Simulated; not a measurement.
# Ba2YCu3O7, PBE: a self-consistent calculation at fixed positions

Program: an electronic-structure code (development build), plane waves with its own PAW datasets. The cell is a slab in vacuum. It was generated, and needn't be a real material.

## Input

Lengths are in Å, energies in eV and positions fractional. Keys for the starting density, mixing and convergence are left out.

```yaml
crystal:
  lattice:
    - [11.573783, 0.0, 0.0]
    - [0.190145, -3.770082, 0.0]
    - [0.0, 0.0, 15.251832]
  atoms:
    - { symbol: Ba, position: [0.182024, 0.516569, 0.060069] }
    - { symbol: Ba, position: [0.823989, 0.493371, 0.060447] }
    - { symbol: "Y", position: [0.500939, 0.513711, 0.061643] }
    - { symbol: Cu, position: [0.008728, 0.042943, 0.194051] }
    - { symbol: Cu, position: [0.356368, 0.013919, 0.191165] }
    - { symbol: Cu, position: [0.638598, 0.028463, 0.190226] }
    - { symbol: O, position: [0.166303, 0.031304, 0.189923] }
    - { symbol: O, position: [0.828185, 0.033686, 0.189994] }
    - { symbol: O, position: [0.382894, 0.978664, 0.063214] }
    - { symbol: O, position: [0.627696, 0.992564, 0.068127] }
    - { symbol: O, position: [0.383992, 0.520688, 0.192222] }
    - { symbol: O, position: [0.62437, 0.511252, 0.191606] }
    - { symbol: O, position: [0.015971, 0.48595, 0.192432] }
kpoints:
  mp_grid: { grid: [2, 5, 1], shift: [0.0, 0.5, 0.0] }
magnetization:
  spin_polarized: false
scf:
  occupations: { method: fermi_dirac }
  lower_state_search: "off"
hamiltonian:
  pseudopotentials: { kind: paw }
  xc: pbe
basis:
  ecutwfc: 420
```

## Result

- Free energy: -39592.7549 eV per cell, -3045.5965 eV per atom (its zero depends on the PAW datasets)
- Energy extrapolated to zero smearing: -39592.6098 eV per cell
- Valence electrons: 130
- k-points at the start of the run: 6
- Spin: not polarised

Electrons near each atom are the smooth valence density's integral over a sphere (radii in Å: Ba 1.40, Y 1.40, Cu 1.40, O 0.95). The spheres may overlap, only waves up to 11 Å⁻¹ are summed, and the values aren't ionic charges.

| Atom | Electrons |
|---|---|
| Ba 1 | 7.35 |
| Ba 2 | 7.36 |
| Y 3 | 8.94 |
| Cu 4 | 19.50 |
| Cu 5 | 18.85 |
| Cu 6 | 19.08 |
| O 7 | 5.54 |
| O 8 | 5.47 |
| O 9 | 5.64 |
| O 10 | 5.63 |
| O 11 | 5.58 |
| O 12 | 5.59 |
| O 13 | 5.63 |

Long-wave Fourier components of the smooth valence density, as its integral over the cell times exp(-iG·r), in electrons:

| h k l | d, Å | Re | Im |
|---|---|---|---|
| 0 0 1 | 15.252 | 68.9 | -96.4 |
| 1 0 0 | 11.559 | -12.8 | -1.44 |
| 1 0 1 | 9.212 | -12.4 | 5.55 |
| 1 0 -1 | 9.212 | -9.74 | -6.25 |
| 0 0 2 | 7.626 | -35.5 | -82.3 |
| 1 0 2 | 6.365 | -7.12 | 10.8 |
| 1 0 -2 | 6.365 | -6.04 | -8.31 |
| 2 0 0 | 5.779 | 10.4 | -3.19 |
| 2 0 1 | 5.404 | 0.17 | -10.9 |
| 2 0 -1 | 5.404 | 6.58 | 8.81 |
| 0 0 3 | 5.084 | -57.7 | 5.56 |
| 1 0 3 | 4.654 | -0.30 | 10.7 |
| 1 0 -3 | 4.654 | -2.86 | -8.94 |
| 2 0 2 | 4.606 | -10.2 | -3.86 |

This state isn't known to be the ground state.
